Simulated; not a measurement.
# O2H2Na2, a composed functional: a self-consistent calculation at fixed positions

Program: an electronic-structure code (development build), plane waves with its own PAW datasets. The cell matches entry 2310820 of the Crystallography Open Database, at 1.018 times its volume per atom.

## Input

Lengths are in Å, energies in eV and positions fractional. Keys for the starting density, mixing and convergence are left out.

```yaml
crystal:
  lattice:
    - [3.364721, 0.0, 0.0]
    - [0.0, 3.46531, 0.0]
    - [1.28301, 0.0, 5.750654]
  atoms:
    - { symbol: O, position: [0.164, 0.25, 0.236] }
    - { symbol: O, position: [0.836, 0.75, 0.764] }
    - { symbol: H, position: [0.073, 0.25, 0.389] }
    - { symbol: H, position: [0.927, 0.75, 0.611] }
    - { symbol: Na, position: [0.32, 0.25, 0.821] }
    - { symbol: Na, position: [0.68, 0.75, 0.179] }
kpoints:
  mp_grid: { grid: [4, 4, 2], shift: [0, 0, 0] }
magnetization:
  spin_polarized: false
scf:
  occupations: { method: fermi_dirac, width: 0.0375 }
hamiltonian:
  pseudopotentials: { kind: paw }
  xc:
    exchange: pbe
    correlation: pbe
    exx: { coeff: 0.332, omega: 0.187 }
basis:
  ecutwfc: 420
```

## Result

The hybrid ran on the mesh above. Its free energy and density were then corrected to a 6×5×3 mesh, by adding the change that a PBE run showed between the two meshes.

- Free energy: -4142.1118 eV per cell, -690.3520 eV per atom (its zero depends on the PAW datasets)
- Valence electrons: 32
- k-points at the start of the run: 18
- Spin: not polarised

Electrons near each atom are the smooth valence density's integral over a sphere (radii in Å: O 0.95, H 0.66, Na 1.40). The spheres may overlap, only waves up to 11 Å⁻¹ are summed, and the values aren't ionic charges.

| Atom | Electrons |
|---|---|
| O 1 | 5.94 |
| O 2 | 5.94 |
| H 3 | 1.32 |
| H 4 | 1.32 |
| Na 5 | 8.35 |
| Na 6 | 8.35 |

Long-wave Fourier components of the smooth valence density, as its integral over the cell times exp(-iG·r), in electrons:

| h k l | d, Å | Re | Im |
|---|---|---|---|
| 0 0 1 | 5.751 | 6.82 | 0.00 |
| 1 0 0 | 3.284 | 0.17 | 0.00 |
| 1 0 1 | 3.164 | -0.18 | 0.00 |
| 0 1 1 | 2.968 | 2.13 | 0.00 |
| 0 1 -1 | 2.968 | -2.13 | 0.00 |
| 0 0 2 | 2.875 | -17.3 | 0.00 |
| 1 0 -1 | 2.617 | -5.41 | 0.00 |
| 1 0 2 | 2.443 | 7.23 | 0.00 |
| 1 1 0 | 2.384 | -17.7 | 0.00 |
| 1 -1 0 | 2.384 | 17.7 | 0.00 |
| 1 1 1 | 2.337 | -13.7 | 0.00 |
| 1 -1 1 | 2.337 | 13.7 | 0.00 |
| 0 1 2 | 2.213 | 8.54 | 0.00 |
| 0 1 -2 | 2.213 | -8.54 | 0.00 |

This state isn't known to be the ground state.
